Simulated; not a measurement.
# Re2Li4O6, a composed functional: a self-consistent calculation at fixed positions

Program: an electronic-structure code (development build), plane waves with its own PAW datasets. The cell is strained, with displaced atoms. It was generated, and needn't be a real material.

## Input

Lengths are in Å, energies in eV and positions fractional. Keys for the starting density, mixing and convergence are left out.

```yaml
crystal:
  lattice:
    - [5.195836, 0.058241, -0.057265]
    - [-2.54748, 4.197708, -0.130395]
    - [-2.637889, 1.197733, 5.151731]
  atoms:
    - { symbol: Re, position: [0.012467, 0.006804, 0.007626] }
    - { symbol: Re, position: [0.50324, 0.511478, 0.500073] }
    - { symbol: Li, position: [0.311553, 0.690967, 0.931693] }
    - { symbol: Li, position: [0.814362, 0.188422, 0.43907] }
    - { symbol: Li, position: [0.166989, 0.834291, 0.500857] }
    - { symbol: Li, position: [0.670342, 0.340369, 0.011875] }
    - { symbol: O, position: [0.902401, 0.736141, 0.764677] }
    - { symbol: O, position: [0.265586, 0.396673, 0.763247] }
    - { symbol: O, position: [0.610014, 0.102401, 0.768341] }
    - { symbol: O, position: [0.756989, 0.598822, 0.264116] }
    - { symbol: O, position: [0.109713, 0.241282, 0.26262] }
    - { symbol: O, position: [0.395712, 0.891383, 0.264349] }
kpoints:
  mp_grid: { grid: [4, 4, 4], shift: [0.5, 0.5, 0.5] }
magnetization:
  spin_polarized: false
scf:
  occupations: { method: fermi_dirac }
  lower_state_search: "off"
hamiltonian:
  pseudopotentials: { kind: paw }
  xc: { exchange: { b88: 0.46, pbe: 0.54 }, correlation: pbesol }
basis:
  ecutwfc: 420
```

## Result

- Free energy: -26040.9234 eV per cell, -2170.0770 eV per atom (its zero depends on the PAW datasets)
- Energy extrapolated to zero smearing: -26040.8074 eV per cell
- Valence electrons: 78
- k-points at the start of the run: 32
- Spin: not polarised

Electrons near each atom are the smooth valence density's integral over a sphere (radii in Å: Re 1.40, Li 1.40, O 0.95). The spheres may overlap, only waves up to 11 Å⁻¹ are summed, and the values aren't ionic charges.

| Atom | Electrons |
|---|---|
| Re 1 | 13.82 |
| Re 2 | 13.85 |
| Li 3 | 3.56 |
| Li 4 | 3.45 |
| Li 5 | 3.60 |
| Li 6 | 3.56 |
| O 7 | 5.75 |
| O 8 | 5.68 |
| O 9 | 5.68 |
| O 10 | 5.68 |
| O 11 | 5.78 |
| O 12 | 5.72 |

Long-wave Fourier components of the smooth valence density, as the integral over the cell of the density times exp(-iG·r), in electrons:

| h k l | d, Å | Re | Im |
|---|---|---|---|
| 0 0 1 | 5.165 | 0.13 | -0.60 |
| 1 0 0 | 4.229 | -0.16 | -0.74 |
| 1 -1 -1 | 4.193 | 0.15 | -0.26 |
| 0 1 0 | 4.146 | -0.40 | 0.40 |
| 1 0 -1 | 3.967 | 17.3 | 0.88 |
| 1 -1 0 | 3.846 | 16.9 | -1.42 |
| 0 1 1 | 3.597 | 16.0 | -2.85 |
| 0 1 -1 | 2.962 | 12.4 | 0.12 |
| 1 -1 -2 | 2.873 | 12.0 | 1.92 |
| 1 0 1 | 2.848 | 11.6 | -1.61 |
| 1 0 -2 | 2.616 | 0.07 | 0.65 |
| 2 -1 -1 | 2.597 | 8.34 | 0.15 |
| 0 0 2 | 2.582 | -4.17 | 6.08 |
| 1 -1 1 | 2.554 | -0.23 | -1.18 |

This state isn't known to be the ground state.
